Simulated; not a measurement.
# Eu2Cl2O3H4, PBE: a self-consistent calculation at fixed positions

Program: an electronic-structure code (development build), plane waves with its own PAW datasets. The cell is a crystal's, with a point defect. It was generated, and needn't be a real material.

## Input

Lengths are in Å, energies in eV and positions fractional. Keys for the starting density, mixing and convergence are left out.

```yaml
crystal:
  lattice:
    - [6.230451, 0.020647, 0.033652]
    - [0.012676, 3.788498, 0.032648]
    - [-2.523152, 0.045386, 6.243648]
  atoms:
    - { symbol: Eu, position: [0.301042, 0.259564, 0.132108] }
    - { symbol: Eu, position: [0.696807, 0.74143, 0.872776] }
    - { symbol: Cl, position: [0.239904, 0.744592, 0.445588] }
    - { symbol: Cl, position: [0.758862, 0.250377, 0.563247] }
    - { symbol: O, position: [0.903055, 0.245885, 0.078451] }
    - { symbol: O, position: [0.574588, 0.748786, 0.164397] }
    - { symbol: O, position: [0.434295, 0.230779, 0.846619] }
    - { symbol: H, position: [0.071653, 0.738369, 0.766233] }
    - { symbol: H, position: [0.928113, 0.256272, 0.242732] }
    - { symbol: H, position: [0.698293, 0.734943, 0.304159] }
    - { symbol: H, position: [0.316646, 0.258873, 0.684958] }
kpoints:
  mp_grid: { grid: [3, 5, 3], shift: [0.0, 0.0, 0.0] }
magnetization:
  spin_polarized: false
scf:
  occupations: { method: methfessel_paxton, width: 0.0815 }
  lower_state_search: "off"
hamiltonian:
  pseudopotentials: { kind: paw }
  xc: pbe
basis:
  ecutwfc: 420
```

## Result

- Free energy: -21454.0785 eV per cell, -1950.3708 eV per atom (its zero depends on the PAW datasets)
- Energy extrapolated to zero smearing: -21454.0906 eV per cell
- Valence electrons: 70
- k-points at the start of the run: 23
- Spin: not polarised

Electrons near each atom are the smooth valence density's integral over a sphere (radii in Å: Eu 1.40, Cl 1.28, O 0.95, H 0.66). The spheres may overlap, only waves up to 11 Å⁻¹ are summed, and the values aren't ionic charges.

| Atom | Electrons |
|---|---|
| Eu 1 | 14.63 |
| Eu 2 | 14.65 |
| Cl 3 | 6.23 |
| Cl 4 | 6.22 |
| O 5 | 5.78 |
| O 6 | 5.85 |
| O 7 | 5.76 |
| H 8 | 0.53 |
| H 9 | 0.84 |
| H 10 | 1.04 |
| H 11 | 0.83 |

Long-wave Fourier components of the smooth valence density, as its integral over the cell times exp(-iG·r), in electrons:

| h k l | d, Å | Re | Im |
|---|---|---|---|
| 0 0 1 | 6.256 | 19.2 | -2.72 |
| 1 0 0 | 5.789 | -12.9 | 3.42 |
| 1 0 -1 | 5.348 | 7.52 | 5.15 |
| 0 1 0 | 3.788 | -0.96 | -4.80 |
| 1 0 1 | 3.632 | -18.3 | 1.12 |
| 1 0 -2 | 3.312 | 14.4 | 5.13 |
| 0 1 1 | 3.265 | -6.88 | -3.66 |
| 0 1 -1 | 3.216 | 6.29 | -4.68 |
| 1 1 0 | 3.188 | -13.2 | -3.59 |
| 1 -1 0 | 3.152 | 13.0 | 3.58 |
| 0 0 2 | 3.128 | 1.06 | -3.79 |
| 2 0 -1 | 3.100 | -3.76 | 3.76 |
| 1 -1 -1 | 3.095 | 12.6 | 3.18 |
| 1 1 -1 | 3.087 | -14.4 | -2.38 |

This state isn't known to be the ground state.
